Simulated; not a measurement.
# BiCl2, a composed functional: a self-consistent calculation at fixed positions

Program: an electronic-structure code (development build), plane waves with its own PAW datasets. The cell is a known structure type with other elements put in, then strained and with its atoms displaced. It was generated, and needn't be a real material.

## Input

Lengths are in Å, energies in eV and positions fractional. Keys for the starting density, mixing and convergence are left out.

```yaml
crystal:
  lattice:
    - [-0.015228, 3.391129, 3.247583]
    - [3.270849, 0.098852, 3.133503]
    - [3.309659, 3.31586, 0.060042]
  atoms:
    - { symbol: Bi, position: [0.99395, 0.990255, 0.00312] }
    - { symbol: Cl, position: [0.243674, 0.241877, 0.260636] }
    - { symbol: Cl, position: [0.750072, 0.744668, 0.753233] }
kpoints:
  mp_grid: { grid: [5, 5, 5], shift: [0.5, 0.5, 0.5] }
magnetization:
  spin_polarized: false
scf:
  occupations: { method: fermi_dirac }
  lower_state_search: "off"
hamiltonian:
  pseudopotentials: { kind: paw }
  xc: { exchange: r2scan, correlation: pbe }
basis:
  ecutwfc: 500
```

## Result

- Free energy: -14577.8791 eV per cell, -4859.2930 eV per atom (its zero depends on the PAW datasets)
- Energy extrapolated to zero smearing: -14577.8558 eV per cell
- Valence electrons: 29
- k-points at the start of the run: 63
- Spin: not polarised

Electrons near each atom are the smooth valence density's integral over a sphere (radii in Å: Bi 1.40, Cl 1.28). The spheres may overlap, only waves up to 11 Å⁻¹ are summed, and the values aren't ionic charges.

| Atom | Electrons |
|---|---|
| Bi 1 | 12.62 |
| Cl 2 | 6.32 |
| Cl 3 | 6.32 |

Long-wave Fourier components of the smooth valence density, as its integral over the cell times exp(-iG·r), in electrons:

| h k l | d, Å | Re | Im |
|---|---|---|---|
| 1 0 0 | 3.835 | 9.87 | 0.37 |
| 1 1 1 | 3.810 | 9.57 | 0.76 |
| 0 0 1 | 3.715 | 9.27 | -0.18 |
| 0 1 0 | 3.656 | 9.43 | 0.58 |
| 1 0 1 | 3.300 | 0.65 | 0.35 |
| 0 1 1 | 3.297 | 0.66 | 0.37 |
| 1 1 0 | 3.157 | 0.67 | 0.35 |
| 2 1 1 | 2.345 | 10.2 | 0.84 |
| 1 1 2 | 2.342 | 10.2 | 0.23 |
| 1 -1 0 | 2.324 | 10.1 | -0.23 |
| 1 0 -1 | 2.300 | 9.83 | 0.59 |
| 1 2 1 | 2.261 | 9.50 | 1.01 |
| 0 1 -1 | 2.222 | 9.21 | 0.77 |
| 2 1 2 | 2.014 | 4.49 | 0.44 |

This state isn't known to be the ground state.
